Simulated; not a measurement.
# Rb2O4H6, revPBE: a self-consistent calculation at fixed positions

Program: an electronic-structure code (development build), plane waves with its own PAW datasets. The cell is a known structure type with other elements put in, at an estimated volume. It was generated, and needn't be a real material. It carries a charge of -2 e.

## Input

Lengths are in Å, energies in eV and positions fractional. Keys for the starting density, mixing and convergence are left out.

```yaml
crystal:
  lattice:
    - [0.0, 4.312769, 0.0]
    - [4.312769, 0.0, 0.0]
    - [2.156384, 2.156384, -7.612398]
  atoms:
    - { symbol: Rb, position: [0.875, 0.125, 0.75] }
    - { symbol: Rb, position: [0.125, 0.875, 0.25] }
    - { symbol: O, position: [0.706, 0.456, 0.088] }
    - { symbol: O, position: [0.456, 0.706, 0.588] }
    - { symbol: O, position: [0.294, 0.544, 0.912] }
    - { symbol: O, position: [0.544, 0.294, 0.412] }
    - { symbol: H, position: [0.625, 0.375, 0.25] }
    - { symbol: H, position: [0.375, 0.625, 0.75] }
    - { symbol: H, position: [0.5, 0.5, 0.0] }
    - { symbol: H, position: [0.5, 0.0, 0.5] }
    - { symbol: H, position: [0.0, 0.5, 0.0] }
    - { symbol: H, position: [0.5, 0.5, 0.5] }
kpoints:
  mp_grid: { grid: [4, 4, 3], shift: [0.0, 0.0, 0.0] }
magnetization:
  spin_polarized: false
scf:
  occupations: { method: cold, width: 0.0358 }
  lower_state_search: "off"
hamiltonian:
  pseudopotentials: { kind: paw }
  xc: revpbe
total_charge: -2
basis:
  ecutwfc: 420
```

## Result

- Free energy: -8902.0297 eV per cell, -741.8358 eV per atom (its zero depends on the PAW datasets)
- Energy extrapolated to zero smearing: -8902.0298 eV per cell
- Valence electrons: 50
- k-points at the start of the run: 17
- Spin: not polarised

Electrons near each atom are the smooth valence density's integral over a sphere (radii in Å: Rb 1.40, O 0.95, H 0.66). The spheres may overlap, only waves up to 11 Å⁻¹ are summed, and the values aren't ionic charges.

| Atom | Electrons |
|---|---|
| Rb 1 | 7.58 |
| Rb 2 | 7.58 |
| O 3 | 5.83 |
| O 4 | 5.83 |
| O 5 | 5.83 |
| O 6 | 5.83 |
| H 7 | 0.80 |
| H 8 | 0.80 |
| H 9 | 0.74 |
| H 10 | 0.74 |
| H 11 | 0.74 |
| H 12 | 0.74 |

Long-wave Fourier components of the smooth valence density, as the integral over the cell of the density times exp(-iG·r), in electrons:

| h k l | d, Å | Re | Im |
|---|---|---|---|
| 0 1 1 | 4.149 | -7.10 | 0.00 |
| 1 0 1 | 4.149 | 7.10 | 0.00 |
| 0 1 0 | 4.149 | -7.10 | 0.00 |
| 1 0 0 | 4.149 | -7.10 | 0.00 |
| 0 0 2 | 3.806 | -0.06 | 0.00 |
| 0 1 2 | 3.286 | -6.07 | 0.00 |
| 0 1 -1 | 3.286 | -6.06 | 0.00 |
| 1 0 2 | 3.286 | -6.07 | 0.00 |
| 1 0 -1 | 3.286 | 6.06 | 0.00 |
| 1 1 0 | 2.831 | 17.7 | 0.00 |
| 1 1 2 | 2.831 | -17.7 | 0.00 |
| 1 -1 1 | 2.831 | -17.7 | 0.00 |
| 1 -1 -1 | 2.831 | 17.7 | 0.00 |
| 0 1 3 | 2.487 | -13.9 | 0.00 |

This state isn't known to be the ground state.
